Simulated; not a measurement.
# YTl, r2SCAN: a self-consistent calculation at fixed positions

Program: an electronic-structure code (development build), plane waves with its own PAW datasets. The cell is a known structure type with other elements put in, at an estimated volume. It was generated, and needn't be a real material.

## Input

Lengths are in Å, energies in eV and positions fractional. Keys for the starting density, mixing and convergence are left out.

```yaml
crystal:
  lattice:
    - [0.0, 2.994283, 2.994283]
    - [2.994283, 0.0, 2.994283]
    - [2.994283, 2.994283, 0.0]
  atoms:
    - { symbol: "Y", position: [0.5, 0.5, 0.5] }
    - { symbol: Tl, position: [0.0, 0.0, 0.0] }
kpoints:
  mp_grid: { grid: [5, 5, 5], shift: [0.0, 0.0, 0.0] }
magnetization:
  spin_polarized: false
scf:
  occupations: { method: fermi_dirac }
  lower_state_search: "off"
hamiltonian:
  pseudopotentials: { kind: paw }
  xc: r2scan
basis:
  ecutwfc: 500
```

## Result

- Free energy: -15318.5995 eV per cell, -7659.2997 eV per atom (its zero depends on the PAW datasets)
- Energy extrapolated to zero smearing: -15318.5464 eV per cell
- Valence electrons: 24
- k-points at the start of the run: 10
- Spin: not polarised

Electrons near each atom are the smooth valence density's integral over a sphere (radii in Å: Y 1.40, Tl 1.40). The spheres may overlap, only waves up to 11 Å⁻¹ are summed, and the values aren't ionic charges.

| Atom | Electrons |
|---|---|
| Y 1 | 8.89 |
| Tl 2 | 11.58 |

Long-wave Fourier components of the smooth valence density, as its integral over the cell times exp(-iG·r), in electrons:

| h k l | d, Å | Re | Im |
|---|---|---|---|
| 0 0 1 | 3.458 | 1.92 | 0.00 |
| 0 1 0 | 3.458 | 1.92 | 0.00 |
| 1 0 0 | 3.458 | 1.92 | 0.00 |
| 1 1 1 | 3.458 | 1.92 | 0.00 |
| 0 1 1 | 2.994 | 12.0 | 0.00 |
| 1 0 1 | 2.994 | 12.0 | 0.00 |
| 1 1 0 | 2.994 | 12.0 | 0.00 |
| 0 1 -1 | 2.117 | 7.39 | 0.00 |
| 1 0 -1 | 2.117 | 7.39 | 0.00 |
| 1 1 2 | 2.117 | 7.39 | 0.00 |
| 1 2 1 | 2.117 | 7.39 | 0.00 |
| 1 -1 0 | 2.117 | 7.39 | 0.00 |
| 2 1 1 | 2.117 | 7.39 | 0.00 |
| 0 1 2 | 1.806 | 0.73 | 0.00 |

This state isn't known to be the ground state.
